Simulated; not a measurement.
# O12Bi4Ag4, PBE: a self-consistent calculation at fixed positions

Program: an electronic-structure code (development build), plane waves with its own PAW datasets. The cell is a slab in vacuum. It was generated, and needn't be a real material.

## Input

Lengths are in Å, energies in eV and positions fractional. Keys for the starting density, mixing and convergence are left out.

```yaml
crystal:
  lattice:
    - [5.527228, 0.0, 0.0]
    - [-2.824393, -4.78306, 0.0]
    - [0.0, 0.0, 23.015138]
  atoms:
    - { symbol: O, position: [0.75701, 0.413773, 0.064236] }
    - { symbol: O, position: [0.138203, 0.121263, 0.301137] }
    - { symbol: O, position: [0.147703, 0.154346, 0.075059] }
    - { symbol: O, position: [0.472698, 0.867785, 0.302658] }
    - { symbol: O, position: [0.526856, 0.827493, 0.066818] }
    - { symbol: O, position: [0.869137, 0.507893, 0.298032] }
    - { symbol: O, position: [0.496392, 0.230429, 0.15568] }
    - { symbol: O, position: [0.892974, 0.94394, 0.391048] }
    - { symbol: O, position: [0.12031, 0.43689, 0.165595] }
    - { symbol: O, position: [0.424239, 0.083692, 0.387293] }
    - { symbol: O, position: [0.814286, 0.812577, 0.164714] }
    - { symbol: O, position: [0.052544, 0.501583, 0.402811] }
    - { symbol: Bi, position: [0.812387, 0.175935, 0.119595] }
    - { symbol: Bi, position: [0.084371, 0.802369, 0.353356] }
    - { symbol: Bi, position: [0.487324, 0.515197, 0.10339] }
    - { symbol: Bi, position: [0.812896, 0.136222, 0.336707] }
    - { symbol: Ag, position: [0.118577, 0.816163, 0.200011] }
    - { symbol: Ag, position: [0.503313, 0.539853, 0.439681] }
    - { symbol: Ag, position: [0.18529, 0.823114, 0.016474] }
    - { symbol: Ag, position: [0.512004, 0.480306, 0.263146] }
kpoints:
  mp_grid: { grid: [4, 4, 1], shift: [0.0, 0.5, 0.0] }
magnetization:
  spin_polarized: false
scf:
  occupations: { method: fermi_dirac }
  lower_state_search: "off"
hamiltonian:
  pseudopotentials: { kind: paw }
  xc: pbe
basis:
  ecutwfc: 420
```

## Result

- Free energy: -86728.8006 eV per cell, -4336.4400 eV per atom (its zero depends on the PAW datasets)
- Energy extrapolated to zero smearing: -86728.7572 eV per cell
- Valence electrons: 208
- k-points at the start of the run: 8
- Spin: not polarised

Electrons near each atom are the smooth valence density's integral over a sphere (radii in Å: O 0.95, Bi 1.40, Ag 1.40). The spheres may overlap, only waves up to 11 Å⁻¹ are summed, and the values aren't ionic charges.

| Atom | Electrons |
|---|---|
| O 1 | 5.75 |
| O 2 | 5.76 |
| O 3 | 5.66 |
| O 4 | 5.73 |
| O 5 | 5.81 |
| O 6 | 5.78 |
| O 7 | 5.70 |
| O 8 | 5.99 |
| O 9 | 5.72 |
| O 10 | 5.71 |
| O 11 | 5.68 |
| O 12 | 5.64 |
| Bi 13 | 13.43 |
| Bi 14 | 14.13 |
| Bi 15 | 13.57 |
| Bi 16 | 13.69 |
| Ag 17 | 18.20 |
| Ag 18 | 17.73 |
| Ag 19 | 17.83 |
| Ag 20 | 18.02 |

Long-wave Fourier components of the smooth valence density, as its integral over the cell times exp(-iG·r), in electrons:

| h k l | d, Å | Re | Im |
|---|---|---|---|
| 0 0 1 | 23.015 | 17.5 | -140 |
| 0 0 2 | 11.508 | -13.8 | -2.06 |
| 0 0 3 | 7.672 | 20.5 | -46.0 |
| 0 0 4 | 5.754 | -24.6 | -15.0 |
| 1 -1 0 | 4.812 | 10.2 | -19.6 |
| 0 1 0 | 4.783 | -7.65 | 18.6 |
| 1 0 0 | 4.759 | -1.63 | -8.83 |
| 1 -1 1 | 4.710 | -27.8 | -19.5 |
| 1 -1 -1 | 4.710 | -2.25 | 0.57 |
| 0 1 1 | 4.683 | 15.9 | 8.46 |
| 0 1 -1 | 4.683 | 2.74 | -1.54 |
| 1 0 1 | 4.661 | 6.49 | -11.4 |
| 1 0 -1 | 4.661 | 6.27 | -7.78 |
| 0 0 5 | 4.603 | 1.83 | -4.26 |

This state isn't known to be the ground state.
